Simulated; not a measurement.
# O8Cu2Re2, PBE +U: a self-consistent calculation at fixed positions

Program: an electronic-structure code (development build), plane waves with its own PAW datasets. The cell is a known structure type with other elements put in, then strained and with its atoms displaced. It was generated, and needn't be a real material.

## Input

Lengths are in Å, energies in eV and positions fractional. Keys for the starting density, mixing and convergence are left out.

```yaml
crystal:
  lattice:
    - [4.713474, 2.879882, -0.034658]
    - [4.709245, -2.872943, 0.016085]
    - [0.170593, 0.041173, -4.66112]
  atoms:
    - { symbol: O, position: [0.114436, 0.15105, 0.200761] }
    - { symbol: O, position: [0.86492, 0.883504, 0.781274] }
    - { symbol: Cu, position: [0.242505, 0.255076, 0.495511], spin: 1.0 }
    - { symbol: Cu, position: [0.763353, 0.740233, 0.523977], spin: 1.0 }
    - { symbol: O, position: [0.379717, 0.905952, 0.650859] }
    - { symbol: O, position: [0.09204, 0.622758, 0.309299] }
    - { symbol: O, position: [0.633468, 0.037691, 0.304383] }
    - { symbol: O, position: [0.909903, 0.382255, 0.722628] }
    - { symbol: O, position: [0.417668, 0.396541, 0.765116] }
    - { symbol: O, position: [0.581339, 0.595267, 0.235798] }
    - { symbol: Re, position: [0.76953, 0.246453, 0.033787], spin: 2.0 }
    - { symbol: Re, position: [0.252266, 0.74825, 0.019274], spin: 2.0 }
kpoints:
  mp_grid: { grid: [4, 4, 4], shift: [0.0, 0.5, 0.0] }
magnetization:
  spin_polarized: true
scf:
  occupations: { method: gaussian, width: 0.0181 }
hamiltonian:
  pseudopotentials: { kind: paw }
  xc: pbe
  hubbard:
    projectors: all-electron-ortho-atomic
    sites: [{ species: Cu, l: d, u_eff: 3.99 }]
basis:
  ecutwfc: 420
```

## Result

- Free energy: -39513.1469 eV per cell, -3292.7622 eV per atom (its zero depends on the PAW datasets)
- Energy extrapolated to zero smearing: -39513.1465 eV per cell
- Valence electrons: 116
- k-points at the start of the run: 32
- Spin: collinear
- Total spin moment of the cell: about 2.0 μB

Electrons near each atom are the smooth valence density's integral over a sphere (radii in Å: O 0.95, Cu 1.40, Re 1.40). The spheres may overlap, only waves up to 11 Å⁻¹ are summed, and the values aren't ionic charges. The spin moments are the program's own, from other spheres that don't overlap.

| Atom | Electrons | Spin moment, μB |
|---|---|---|
| O 1 | 5.75 | 0.06 |
| O 2 | 5.68 | 0.09 |
| Cu 3 | 19.75 | 0.55 |
| Cu 4 | 20.33 | 0.60 |
| O 5 | 5.62 | 0.20 |
| O 6 | 5.72 | 0.07 |
| O 7 | 5.67 | 0.14 |
| O 8 | 5.71 | 0.09 |
| O 9 | 5.59 | 0.07 |
| O 10 | 5.74 | 0.05 |
| Re 11 | 14.03 | -0.01 |
| Re 12 | 13.86 | -0.03 |

Long-wave Fourier components of the smooth valence density, as its integral over the cell times exp(-iG·r), in electrons:

| h k l | d, Å | Re | Im |
|---|---|---|---|
| 1 0 0 | 4.910 | 3.21 | 0.57 |
| 0 1 0 | 4.907 | -1.05 | 0.83 |
| 1 1 0 | 4.708 | -13.4 | -1.27 |
| 0 0 1 | 4.660 | -15.2 | -1.78 |
| 1 0 1 | 3.441 | -1.75 | 1.07 |
| 0 1 1 | 3.388 | -1.41 | -2.69 |
| 1 1 1 | 3.378 | 48.2 | -4.67 |
| 0 1 -1 | 3.371 | 2.05 | -1.38 |
| 1 0 -1 | 3.322 | 3.58 | 0.89 |
| 1 1 -1 | 3.250 | 49.9 | 2.51 |
| 1 -1 0 | 2.876 | 13.7 | 3.33 |
| 2 1 0 | 2.756 | -7.15 | -0.64 |
| 1 2 0 | 2.754 | -8.41 | 1.47 |
| 1 -1 1 | 2.467 | -27.4 | 5.51 |

This state isn't known to be the ground state.
